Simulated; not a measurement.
# Mg2Cd2, PBE: a self-consistent calculation at fixed positions

Program: an electronic-structure code (development build), plane waves with its own PAW datasets. The cell is a known structure type with other elements put in, then strained and with its atoms displaced. It was generated, and needn't be a real material.

## Input

Lengths are in Å, energies in eV and positions fractional. Keys for the starting density, mixing and convergence are left out.

```yaml
crystal:
  lattice:
    - [3.097696, -0.07891, -0.125395]
    - [-1.617187, 2.872178, 0.022839]
    - [-1.949289, 0.845081, 9.670063]
  atoms:
    - { symbol: Mg, position: [0.397967, 0.693224, 0.109782] }
    - { symbol: Mg, position: [0.634065, 0.389038, 0.88163] }
    - { symbol: Cd, position: [0.823266, 0.062479, 0.635805] }
    - { symbol: Cd, position: [0.047806, 0.792263, 0.364485] }
kpoints:
  mp_grid: { grid: [7, 6, 2], shift: [0.0, 0.0, 0.0] }
magnetization:
  spin_polarized: false
scf:
  occupations: { method: fermi_dirac }
  lower_state_search: "off"
hamiltonian:
  pseudopotentials: { kind: paw }
  xc: pbe
basis:
  ecutwfc: 420
```

## Result

- Free energy: -20356.3618 eV per cell, -5089.0905 eV per atom (its zero depends on the PAW datasets)
- Energy extrapolated to zero smearing: -20356.3384 eV per cell
- Valence electrons: 60
- k-points at the start of the run: 44
- Spin: not polarised

Electrons near each atom are the smooth valence density's integral over a sphere (radii in Å: Mg 1.40, Cd 1.40). The spheres may overlap, only waves up to 11 Å⁻¹ are summed, and the values aren't ionic charges.

| Atom | Electrons |
|---|---|
| Mg 1 | 9.01 |
| Mg 2 | 9.02 |
| Cd 3 | 18.74 |
| Cd 4 | 18.74 |

Long-wave Fourier components of the smooth valence density, as its integral over the cell times exp(-iG·r), in electrons:

| h k l | d, Å | Re | Im |
|---|---|---|---|
| 0 0 1 | 9.594 | -10.8 | 0.41 |
| 0 0 2 | 4.797 | -2.19 | 0.14 |
| 0 0 3 | 3.198 | 15.5 | -0.70 |
| 0 1 0 | 2.824 | 7.60 | 9.53 |
| 1 -1 -1 | 2.773 | 8.72 | -2.28 |
| 0 1 1 | 2.760 | 4.31 | 1.15 |
| 1 -1 0 | 2.692 | -1.25 | -0.29 |
| 0 1 -1 | 2.662 | -34.5 | -7.20 |
| 1 0 -1 | 2.650 | -1.78 | 0.07 |
| 1 -1 -2 | 2.636 | -37.4 | -0.18 |
| 1 0 0 | 2.622 | 7.27 | 8.28 |
| 0 1 2 | 2.508 | -8.22 | -10.5 |
| 1 0 -2 | 2.491 | -8.63 | -7.98 |
| 1 -1 1 | 2.443 | -10.4 | 2.22 |

This state isn't known to be the ground state.
